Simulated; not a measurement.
# BaSc2H2, r2SCAN: a self-consistent calculation at fixed positions

Program: an electronic-structure code (development build), plane waves with its own PAW datasets. The cell is a known structure type with other elements put in, then strained and with its atoms displaced. It was generated, and needn't be a real material.

## Input

Lengths are in Å, energies in eV and positions fractional. Keys for the starting density, mixing and convergence are left out.

```yaml
crystal:
  lattice:
    - [3.904569, 0.031516, 0.072637]
    - [-1.924991, 3.241608, -0.045469]
    - [0.119141, -0.017331, 6.361799]
  atoms:
    - { symbol: Ba, position: [0.993349, 0.000208, 0.997822] }
    - { symbol: Sc, position: [0.327738, 0.665689, 0.626482] }
    - { symbol: Sc, position: [0.658786, 0.339167, 0.369874] }
    - { symbol: H, position: [0.333706, 0.667537, 0.248042] }
    - { symbol: H, position: [0.661949, 0.330874, 0.748991] }
kpoints:
  mp_grid: { grid: [5, 6, 3], shift: [0.5, 0.0, 0.5] }
magnetization:
  spin_polarized: false
scf:
  occupations: { method: gaussian, width: 0.2161 }
  lower_state_search: "off"
hamiltonian:
  pseudopotentials: { kind: paw }
  xc: r2scan
basis:
  ecutwfc: 500
```

## Result

- Free energy: -10276.2177 eV per cell, -2055.2435 eV per atom (its zero depends on the PAW datasets)
- Energy extrapolated to zero smearing: -10276.1539 eV per cell
- Valence electrons: 34
- k-points at the start of the run: 46
- Spin: not polarised

Electrons near each atom are the smooth valence density's integral over a sphere (radii in Å: Ba 1.40, Sc 1.40, H 0.66). The spheres may overlap, only waves up to 11 Å⁻¹ are summed, and the values aren't ionic charges.

| Atom | Electrons |
|---|---|
| Ba 1 | 7.58 |
| Sc 2 | 9.69 |
| Sc 3 | 9.69 |
| H 4 | 0.64 |
| H 5 | 0.64 |

Long-wave Fourier components of the smooth valence density, as its integral over the cell times exp(-iG·r), in electrons:

| h k l | d, Å | Re | Im |
|---|---|---|---|
| 0 0 1 | 6.358 | -5.52 | -0.05 |
| 1 0 0 | 3.372 | -3.60 | -0.13 |
| 1 -1 0 | 3.323 | -3.13 | -0.20 |
| 0 1 0 | 3.257 | -3.72 | 0.10 |
| 0 0 2 | 3.179 | 1.87 | 0.07 |
| 1 0 1 | 3.016 | 14.5 | 0.83 |
| 1 -1 1 | 2.988 | 0.61 | -0.06 |
| 1 0 -1 | 2.944 | 0.94 | -0.01 |
| 0 1 -1 | 2.906 | 13.9 | -0.36 |
| 1 -1 -1 | 2.904 | 13.7 | 0.64 |
| 0 1 1 | 2.892 | 1.05 | 0.07 |
| 1 0 2 | 2.348 | -5.91 | -0.40 |
| 1 -1 2 | 2.338 | 11.3 | 0.85 |
| 0 1 -2 | 2.282 | -5.74 | 0.25 |

This state isn't known to be the ground state.
